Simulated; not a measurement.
# Cd2H6, PBE: a self-consistent calculation at fixed positions

Program: an electronic-structure code (development build), plane waves with its own PAW datasets. The cell is a known structure type with other elements put in, then strained and with its atoms displaced. It was generated, and needn't be a real material.

## Input

Lengths are in Å, energies in eV and positions fractional. Keys for the starting density, mixing and convergence are left out.

```yaml
crystal:
  lattice:
    - [2.446348, 4.186468, 0.059158]
    - [-2.32162, 4.114456, 0.016247]
    - [-0.003567, -2.728412, 4.30598]
  atoms:
    - { symbol: Cd, position: [0.997629, 0.9675, 0.991393] }
    - { symbol: Cd, position: [0.510327, 0.473581, 0.505208] }
    - { symbol: H, position: [0.938108, 0.596943, 0.764099] }
    - { symbol: H, position: [0.213999, 0.910301, 0.760257] }
    - { symbol: H, position: [0.598978, 0.246065, 0.724679] }
    - { symbol: H, position: [0.107919, 0.412739, 0.265466] }
    - { symbol: H, position: [0.778974, 0.124807, 0.250813] }
    - { symbol: H, position: [0.375662, 0.769878, 0.25573] }
kpoints:
  mp_grid: { grid: [5, 5, 4], shift: [0.5, 0.5, 0.5] }
magnetization:
  spin_polarized: false
scf:
  occupations: { method: fermi_dirac }
  lower_state_search: "off"
hamiltonian:
  pseudopotentials: { kind: paw }
  xc: pbe
basis:
  ecutwfc: 420
```

## Result

- Free energy: -16599.2558 eV per cell, -2074.9070 eV per atom (its zero depends on the PAW datasets)
- Energy extrapolated to zero smearing: -16599.2358 eV per cell
- Valence electrons: 46
- k-points at the start of the run: 50
- Spin: not polarised

Electrons near each atom are the smooth valence density's integral over a sphere (radii in Å: Cd 1.40, H 0.66). The spheres may overlap, only waves up to 11 Å⁻¹ are summed, and the values aren't ionic charges.

| Atom | Electrons |
|---|---|
| Cd 1 | 19.10 |
| Cd 2 | 18.94 |
| H 3 | 0.65 |
| H 4 | 0.62 |
| H 5 | 0.66 |
| H 6 | 0.59 |
| H 7 | 0.67 |
| H 8 | 0.62 |

Long-wave Fourier components of the smooth valence density, as its integral over the cell times exp(-iG·r), in electrons:

| h k l | d, Å | Re | Im |
|---|---|---|---|
| 0 0 1 | 4.330 | -0.14 | 1.39 |
| 1 0 0 | 4.013 | 0.51 | 0.96 |
| 1 1 -1 | 3.932 | 0.23 | 0.49 |
| 0 1 0 | 3.886 | -0.09 | 0.47 |
| 1 1 0 | 3.525 | 29.6 | 4.92 |
| 1 0 -1 | 3.481 | 29.7 | -1.16 |
| 0 1 -1 | 3.465 | 29.1 | 5.25 |
| 1 0 1 | 2.597 | 23.8 | -0.30 |
| 1 1 -2 | 2.536 | 22.6 | 3.37 |
| 0 1 1 | 2.533 | 22.9 | 4.77 |
| 2 1 -1 | 2.424 | 20.7 | 2.99 |
| 1 -1 0 | 2.383 | 20.1 | -4.80 |
| 1 2 -1 | 2.362 | 19.6 | 7.40 |
| 1 1 1 | 2.220 | -0.64 | 1.90 |

This state isn't known to be the ground state.
